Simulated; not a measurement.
# Zn8Tm4, RPBE: a self-consistent calculation at fixed positions

Program: an electronic-structure code (development build), plane waves with its own PAW datasets. The cell is a slab in vacuum. It was generated, and needn't be a real material.

## Input

Lengths are in Å, energies in eV and positions fractional. Keys for the starting density, mixing and convergence are left out.

```yaml
crystal:
  lattice:
    - [4.607222, 0.0, 0.0]
    - [2.040596, -5.526708, 0.0]
    - [0.0, 0.0, 25.067154]
  atoms:
    - { symbol: Zn, position: [0.476628, 0.10479, 0.170583] }
    - { symbol: Zn, position: [0.028788, 0.055237, 0.373988] }
    - { symbol: Zn, position: [0.712294, 0.619802, 0.058949] }
    - { symbol: Zn, position: [0.289652, 0.516678, 0.265505] }
    - { symbol: Zn, position: [0.081369, 0.803451, 0.024083] }
    - { symbol: Zn, position: [0.655552, 0.698914, 0.232899] }
    - { symbol: Zn, position: [0.895671, 0.29417, 0.147045] }
    - { symbol: Zn, position: [0.496472, 0.212815, 0.346423] }
    - { symbol: Tm, position: [0.14083, 0.762594, 0.134685] }
    - { symbol: Tm, position: [0.736446, 0.687746, 0.349234] }
    - { symbol: Tm, position: [0.428246, 0.143621, 0.066323] }
    - { symbol: Tm, position: [0.96854, 0.094497, 0.268505] }
kpoints:
  mp_grid: { grid: [4, 3, 1], shift: [0.0, 0.0, 0.0] }
magnetization:
  spin_polarized: false
scf:
  occupations: { method: fermi_dirac, width: 0.1165 }
  lower_state_search: "off"
hamiltonian:
  pseudopotentials: { kind: paw }
  xc: rpbe
basis:
  ecutwfc: 420
```

## Result

- Free energy: -78289.6786 eV per cell, -6524.1399 eV per atom (its zero depends on the PAW datasets)
- Energy extrapolated to zero smearing: -78288.7408 eV per cell
- Valence electrons: 188
- k-points at the start of the run: 7
- Spin: not polarised

Electrons near each atom are the smooth valence density's integral over a sphere (radii in Å: Zn 1.40, Tm 1.40). The spheres may overlap, only waves up to 11 Å⁻¹ are summed, and the values aren't ionic charges.

| Atom | Electrons |
|---|---|
| Zn 1 | 11.33 |
| Zn 2 | 11.23 |
| Zn 3 | 11.17 |
| Zn 4 | 11.19 |
| Zn 5 | 11.11 |
| Zn 6 | 11.18 |
| Zn 7 | 11.21 |
| Zn 8 | 11.28 |
| Tm 9 | 20.86 |
| Tm 10 | 20.80 |
| Tm 11 | 20.89 |
| Tm 12 | 20.86 |

Long-wave Fourier components of the smooth valence density, as its integral over the cell times exp(-iG·r), in electrons:

| h k l | d, Å | Re | Im |
|---|---|---|---|
| 0 0 1 | 25.067 | 40.8 | -136 |
| 0 0 2 | 12.534 | -33.5 | -22.5 |
| 0 0 3 | 8.356 | 29.2 | -26.2 |
| 0 0 4 | 6.267 | -23.1 | -45.9 |
| 0 1 0 | 5.527 | 22.9 | 9.37 |
| 0 1 1 | 5.397 | 8.40 | -8.32 |
| 0 1 -1 | 5.397 | 2.82 | 20.9 |
| 0 1 2 | 5.057 | 2.02 | 2.71 |
| 0 1 -2 | 5.057 | -0.17 | 9.09 |
| 0 0 5 | 5.013 | -13.9 | 4.91 |
| 0 1 3 | 4.610 | 6.60 | -3.24 |
| 0 1 -3 | 4.610 | -1.62 | 13.4 |
| 1 0 0 | 4.322 | 7.88 | 5.71 |
| 1 0 1 | 4.259 | 4.28 | -25.4 |

This state isn't known to be the ground state.
